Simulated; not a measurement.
# MnSe, PBE: a self-consistent calculation at fixed positions

Program: an electronic-structure code (development build), plane waves with its own PAW datasets. The cell is strained, with displaced atoms. It was generated, and needn't be a real material.

## Input

Lengths are in Å, energies in eV and positions fractional. Keys for the starting density, mixing and convergence are left out.

```yaml
crystal:
  lattice:
    - [0.126672, 2.900079, 2.782422]
    - [3.12251, -0.065572, 2.974666]
    - [2.909382, 2.879194, 0.147556]
  atoms:
    - { symbol: Mn, position: [0.015726, 0.001388, 0.002586] }
    - { symbol: Se, position: [0.225701, 0.254424, 0.2382] }
kpoints:
  mp_grid: { grid: [6, 5, 6], shift: [0.0, 0.5, 0.0] }
magnetization:
  spin_polarized: false
scf:
  occupations: { method: fermi_dirac, width: 0.0331 }
  lower_state_search: "off"
hamiltonian:
  pseudopotentials: { kind: paw }
  xc: pbe
basis:
  ecutwfc: 420
```

## Result

- Free energy: -9366.8353 eV per cell, -4683.4177 eV per atom (its zero depends on the PAW datasets)
- Energy extrapolated to zero smearing: -9366.8276 eV per cell
- Valence electrons: 31
- k-points at the start of the run: 92
- Spin: not polarised

Electrons near each atom are the smooth valence density's integral over a sphere (radii in Å: Mn 1.40, Se 1.40). The spheres may overlap, only waves up to 11 Å⁻¹ are summed, and the values aren't ionic charges.

| Atom | Electrons |
|---|---|
| Mn 1 | 14.25 |
| Se 2 | 15.06 |

Long-wave Fourier components of the smooth valence density, as its integral over the cell times exp(-iG·r), in electrons:

| h k l | d, Å | Re | Im |
|---|---|---|---|
| 0 1 0 | 3.518 | 11.0 | -12.0 |
| 1 1 1 | 3.416 | 8.72 | 10.1 |
| 1 0 0 | 3.215 | 12.4 | -12.3 |
| 0 0 1 | 3.188 | 11.6 | -11.4 |
| 0 1 1 | 2.936 | -0.43 | -0.77 |
| 1 0 1 | 2.921 | -0.23 | -3.53 |
| 1 1 0 | 2.790 | -0.36 | -2.38 |
| 1 2 1 | 2.153 | 16.2 | 0.34 |
| 1 -1 0 | 2.101 | 15.9 | 0.75 |
| 1 1 2 | 2.042 | 15.2 | 1.06 |
| 0 1 -1 | 2.031 | 15.5 | -0.75 |
| 2 1 1 | 2.005 | 14.7 | 1.01 |
| 1 0 -1 | 1.913 | 14.6 | -0.01 |
| 0 2 1 | 1.841 | 6.76 | 6.83 |

This state isn't known to be the ground state.
